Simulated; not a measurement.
# Cl6IrNb, revPBE0: a self-consistent calculation at fixed positions

Program: an electronic-structure code (development build), plane waves with its own PAW datasets. The cell is a known structure type with other elements put in, at an estimated volume. It was generated, and needn't be a real material.

## Input

Lengths are in Å, energies in eV and positions fractional. Keys for the starting density, mixing and convergence are left out.

```yaml
crystal:
  lattice:
    - [3.371429, 5.839482, 0.0]
    - [-3.371429, 5.839482, 0.0]
    - [0.0, -3.892988, 5.894133]
  atoms:
    - { symbol: Cl, position: [0.3557, 0.1713, 0.2649] }
    - { symbol: Cl, position: [0.7379, 0.3557, 0.2649] }
    - { symbol: Cl, position: [0.1713, 0.7379, 0.2649] }
    - { symbol: Cl, position: [0.6443, 0.8287, 0.7351] }
    - { symbol: Cl, position: [0.2621, 0.6443, 0.7351] }
    - { symbol: Cl, position: [0.8287, 0.2621, 0.7351] }
    - { symbol: Ir, position: [0.0, 0.0, 0.0] }
    - { symbol: Nb, position: [0.5, 0.5, 0.5] }
kpoints:
  mp_grid: { grid: [2, 2, 2], shift: [0, 0, 0] }
magnetization:
  spin_polarized: false
scf:
  occupations: { method: fermi_dirac }
hamiltonian:
  pseudopotentials: { kind: paw }
  xc: revpbe0
basis:
  ecutwfc: 420
```

## Result

The hybrid ran on the mesh above. Its free energy and density were then corrected to a 3×3×3 mesh, by adding the change that a revPBE run showed between the two meshes.

- Free energy: -22997.8542 eV per cell, -2874.7318 eV per atom (its zero depends on the PAW datasets)
- Valence electrons: 72
- k-points at the start of the run: 4
- Spin: not polarised

Electrons near each atom are the smooth valence density's integral over a sphere (radii in Å: Cl 1.28, Ir 1.40, Nb 1.40). The spheres may overlap, only waves up to 11 Å⁻¹ are summed, and the values aren't ionic charges.

| Atom | Electrons |
|---|---|
| Cl 1 | 6.25 |
| Cl 2 | 6.25 |
| Cl 3 | 6.25 |
| Cl 4 | 6.25 |
| Cl 5 | 6.25 |
| Cl 6 | 6.25 |
| Ir 7 | 15.42 |
| Nb 8 | 11.23 |

Long-wave Fourier components of the smooth valence density, as its integral over the cell times exp(-iG·r), in electrons:

| h k l | d, Å | Re | Im |
|---|---|---|---|
| 0 0 1 | 5.894 | 0.74 | 0.00 |
| 0 1 0 | 5.545 | 1.52 | 0.00 |
| 1 0 0 | 5.545 | 1.52 | 0.00 |
| 1 1 -1 | 5.545 | 1.52 | 0.00 |
| 0 1 -1 | 4.873 | 30.4 | 0.00 |
| 1 0 -1 | 4.873 | 30.4 | 0.00 |
| 1 1 0 | 4.873 | 30.4 | 0.00 |
| 1 1 -2 | 3.525 | 13.4 | 0.00 |
| 0 1 1 | 3.525 | 13.4 | 0.00 |
| 1 0 1 | 3.525 | 13.4 | 0.00 |
| 1 2 -1 | 3.371 | 8.22 | 0.00 |
| 1 -1 0 | 3.371 | 8.22 | 0.00 |
| 2 1 -1 | 3.371 | 8.22 | 0.00 |
| 0 1 -2 | 3.025 | 4.02 | 0.00 |

This state isn't known to be the ground state.
